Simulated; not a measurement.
# Pd3Tl3Dy3, r2SCAN: a self-consistent calculation at fixed positions

Program: an electronic-structure code (development build), plane waves with its own PAW datasets. The cell matches entry 1524359 of the Crystallography Open Database, at 1.036 times its volume per atom.

## Input

Lengths are in Å, energies in eV and positions fractional. Keys for the starting density, mixing and convergence are left out.

```yaml
crystal:
  lattice:
    - [7.812416, 0.0, 0.0]
    - [-3.906208, 6.765755, 0.0]
    - [0.0, 0.0, 3.774652]
  atoms:
    - { symbol: Pd, position: [0.0, 0.0, 0.5] }
    - { symbol: Pd, position: [0.3333, 0.6667, 0.0] }
    - { symbol: Pd, position: [0.6667, 0.3333, 0.0] }
    - { symbol: Tl, position: [0.245, 0.0, 0.0] }
    - { symbol: Tl, position: [0.755, 0.755, 0.0] }
    - { symbol: Tl, position: [0.0, 0.245, 0.0] }
    - { symbol: Dy, position: [0.585, 0.0, 0.5] }
    - { symbol: Dy, position: [0.415, 0.415, 0.5] }
    - { symbol: Dy, position: [0.0, 0.585, 0.5] }
kpoints:
  mp_grid: { grid: [3, 3, 5], shift: [0.0, 0.0, 0.0] }
magnetization:
  spin_polarized: false
scf:
  occupations: { method: fermi_dirac }
  lower_state_search: standard
hamiltonian:
  pseudopotentials: { kind: paw }
  xc: r2scan
basis:
  ecutwfc: 500
```

## Result

- Free energy: -87179.4364 eV per cell, -9686.6040 eV per atom (its zero depends on the PAW datasets)
- Energy extrapolated to zero smearing: -87178.9442 eV per cell
- Valence electrons: 153
- k-points at the start of the run: 23 (the crystal's symmetry wasn't imposed)
- Spin: not polarised

Electrons near each atom are the smooth valence density's integral over a sphere (radii in Å: Pd 1.40, Tl 1.40, Dy 1.40). The spheres may overlap, only waves up to 11 Å⁻¹ are summed, and the values aren't ionic charges.

| Atom | Electrons |
|---|---|
| Pd 1 | 17.56 |
| Pd 2 | 17.35 |
| Pd 3 | 17.35 |
| Tl 4 | 11.48 |
| Tl 5 | 11.48 |
| Tl 6 | 11.48 |
| Dy 7 | 17.82 |
| Dy 8 | 17.81 |
| Dy 9 | 17.82 |

Long-wave Fourier components of the smooth valence density, as its integral over the cell times exp(-iG·r), in electrons:

| h k l | d, Å | Re | Im |
|---|---|---|---|
| 0 1 0 | 6.766 | -0.87 | 0.00 |
| 1 0 0 | 6.766 | -0.87 | 0.00 |
| 1 -1 0 | 6.766 | -0.90 | 0.00 |
| 1 1 0 | 3.906 | 15.0 | 11.0 |
| 1 -2 0 | 3.906 | 15.0 | 11.0 |
| 2 -1 0 | 3.906 | 15.0 | -11.0 |
| 0 0 1 | 3.775 | -4.17 | 0.00 |
| 0 2 0 | 3.383 | 19.0 | 0.00 |
| 2 0 0 | 3.383 | 19.0 | 0.00 |
| 2 -2 0 | 3.383 | 19.0 | 0.00 |
| 0 1 1 | 3.296 | -7.39 | 0.00 |
| 0 1 -1 | 3.296 | -7.39 | 0.00 |
| 1 0 1 | 3.296 | -7.39 | 0.00 |
| 1 0 -1 | 3.296 | -7.39 | 0.00 |

This state isn't known to be the ground state.
